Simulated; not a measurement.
# Zn2P2Ca, Hartree-Fock: a self-consistent calculation at fixed positions

Program: an electronic-structure code (development build), plane waves with its own PAW datasets. The cell is strained, with displaced atoms. It was generated, and needn't be a real material.

## Input

Lengths are in Å, energies in eV and positions fractional. Keys for the starting density, mixing and convergence are left out.

```yaml
crystal:
  lattice:
    - [2.015807, 3.487866, 0.003071]
    - [-2.014534, 3.487131, 0.002666]
    - [0.000686, 0.005608, 6.824927]
  atoms:
    - { symbol: Zn, position: [0.318977, 0.346624, 0.634341] }
    - { symbol: Zn, position: [0.672251, 0.66278, 0.367066] }
    - { symbol: P, position: [0.334641, 0.320485, 0.260726] }
    - { symbol: P, position: [0.679073, 0.663005, 0.743479] }
    - { symbol: Ca, position: [0.000113, 0.99637, 0.999484] }
kpoints:
  mp_grid: { grid: [3, 3, 2], shift: [0, 0, 0] }
magnetization:
  spin_polarized: false
scf:
  occupations: { method: fermi_dirac }
hamiltonian:
  pseudopotentials: { kind: paw }
  xc: hf
basis:
  ecutwfc: 420
```

## Result

The hybrid ran on the mesh above. Its free energy and density were then corrected to a 5×5×3 mesh, by adding the change that a PBE run showed between the two meshes.

- Free energy: -9849.0546 eV per cell, -1969.8109 eV per atom (its zero depends on the PAW datasets)
- Valence electrons: 44
- k-points at the start of the run: 10
- Spin: not polarised

Electrons near each atom are the smooth valence density's integral over a sphere (radii in Å: Zn 1.40, P 1.39, Ca 1.40). The spheres may overlap, only waves up to 11 Å⁻¹ are summed, and the values aren't ionic charges.

| Atom | Electrons |
|---|---|
| Zn 1 | 11.26 |
| Zn 2 | 11.26 |
| P 3 | 4.77 |
| P 4 | 4.78 |
| Ca 5 | 8.35 |

Long-wave Fourier components of the smooth valence density, as its integral over the cell times exp(-iG·r), in electrons:

| h k l | d, Å | Re | Im |
|---|---|---|---|
| 0 0 1 | 6.825 | -6.58 | 0.10 |
| 1 0 0 | 3.490 | -4.24 | -0.11 |
| 0 1 0 | 3.489 | -6.12 | 0.30 |
| 1 1 0 | 3.487 | -5.82 | 0.13 |
| 0 0 2 | 3.413 | -0.68 | 0.19 |
| 1 0 1 | 3.109 | 18.9 | 0.60 |
| 1 1 1 | 3.108 | 3.97 | 0.16 |
| 0 1 1 | 3.107 | 19.3 | -0.56 |
| 1 0 -1 | 3.106 | 3.01 | -0.34 |
| 0 1 -1 | 3.106 | 4.89 | 0.47 |
| 1 1 -1 | 3.103 | 19.4 | 0.08 |
| 1 0 2 | 2.441 | -6.99 | -0.30 |
| 1 1 2 | 2.441 | 19.3 | -0.04 |
| 0 1 2 | 2.440 | -5.93 | 0.62 |

This state isn't known to be the ground state.
